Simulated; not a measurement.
# Cs2N2O6, PBE: a self-consistent calculation at fixed positions

Program: an electronic-structure code (development build), plane waves with its own PAW datasets. The cell is strained, with displaced atoms. It was generated, and needn't be a real material.

## Input

Lengths are in Å, energies in eV and positions fractional. Keys for the starting density, mixing and convergence are left out.

```yaml
crystal:
  lattice:
    - [5.874803, 0.01319, -0.029049]
    - [0.011622, 5.21234, -0.015334]
    - [-0.024774, -0.014842, 4.968589]
  atoms:
    - { symbol: Cs, position: [0.999696, 0.502539, 0.609576] }
    - { symbol: Cs, position: [0.495631, 0.009607, 0.409942] }
    - { symbol: "N", position: [0.974606, 0.001857, 0.007735] }
    - { symbol: "N", position: [0.506977, 0.509741, 0.984857] }
    - { symbol: O, position: [0.163951, 0.022354, 0.872126] }
    - { symbol: O, position: [0.813736, 0.992575, 0.878891] }
    - { symbol: O, position: [0.660439, 0.49304, 0.113716] }
    - { symbol: O, position: [0.310321, 0.486245, 0.122222] }
    - { symbol: O, position: [0.998698, 0.017805, 0.248536] }
    - { symbol: O, position: [0.476335, 0.502667, 0.768075] }
kpoints:
  mp_grid: { grid: [3, 4, 4], shift: [0.0, 0.0, 0.0] }
magnetization:
  spin_polarized: false
scf:
  occupations: { method: fermi_dirac }
  lower_state_search: "off"
hamiltonian:
  pseudopotentials: { kind: paw }
  xc: pbe
basis:
  ecutwfc: 420
```

## Result

- Free energy: -15505.5163 eV per cell, -1550.5516 eV per atom (its zero depends on the PAW datasets)
- Energy extrapolated to zero smearing: -15505.5163 eV per cell
- Valence electrons: 64
- k-points at the start of the run: 26
- Spin: not polarised

Electrons near each atom are the smooth valence density's integral over a sphere (radii in Å: Cs 1.40, N 1.02, O 0.95). The spheres may overlap, only waves up to 11 Å⁻¹ are summed, and the values aren't ionic charges.

| Atom | Electrons |
|---|---|
| Cs 1 | 6.73 |
| Cs 2 | 6.72 |
| N 3 | 7.25 |
| N 4 | 7.86 |
| O 5 | 5.90 |
| O 6 | 6.28 |
| O 7 | 6.39 |
| O 8 | 5.86 |
| O 9 | 6.10 |
| O 10 | 6.43 |

Long-wave Fourier components of the smooth valence density, as the integral over the cell of the density times exp(-iG·r), in electrons:

| h k l | d, Å | Re | Im |
|---|---|---|---|
| 1 0 0 | 5.875 | 0.06 | -0.42 |
| 0 1 0 | 5.212 | -0.10 | -1.82 |
| 0 0 1 | 4.968 | 14.8 | 0.97 |
| 1 1 0 | 3.907 | 15.9 | 1.31 |
| 1 -1 0 | 3.890 | 18.0 | 2.40 |
| 1 0 -1 | 3.812 | -0.50 | -0.34 |
| 1 0 1 | 3.775 | -0.23 | 1.80 |
| 0 1 -1 | 3.607 | -0.17 | 1.03 |
| 0 1 1 | 3.586 | -2.04 | -1.92 |
| 1 1 -1 | 3.088 | 16.9 | 1.04 |
| 1 -1 -1 | 3.066 | 18.1 | 1.09 |
| 1 -1 1 | 3.060 | 17.5 | 1.64 |
| 1 1 1 | 3.055 | 16.2 | 0.09 |
| 2 0 0 | 2.937 | 9.33 | 0.49 |

This state isn't known to be the ground state.
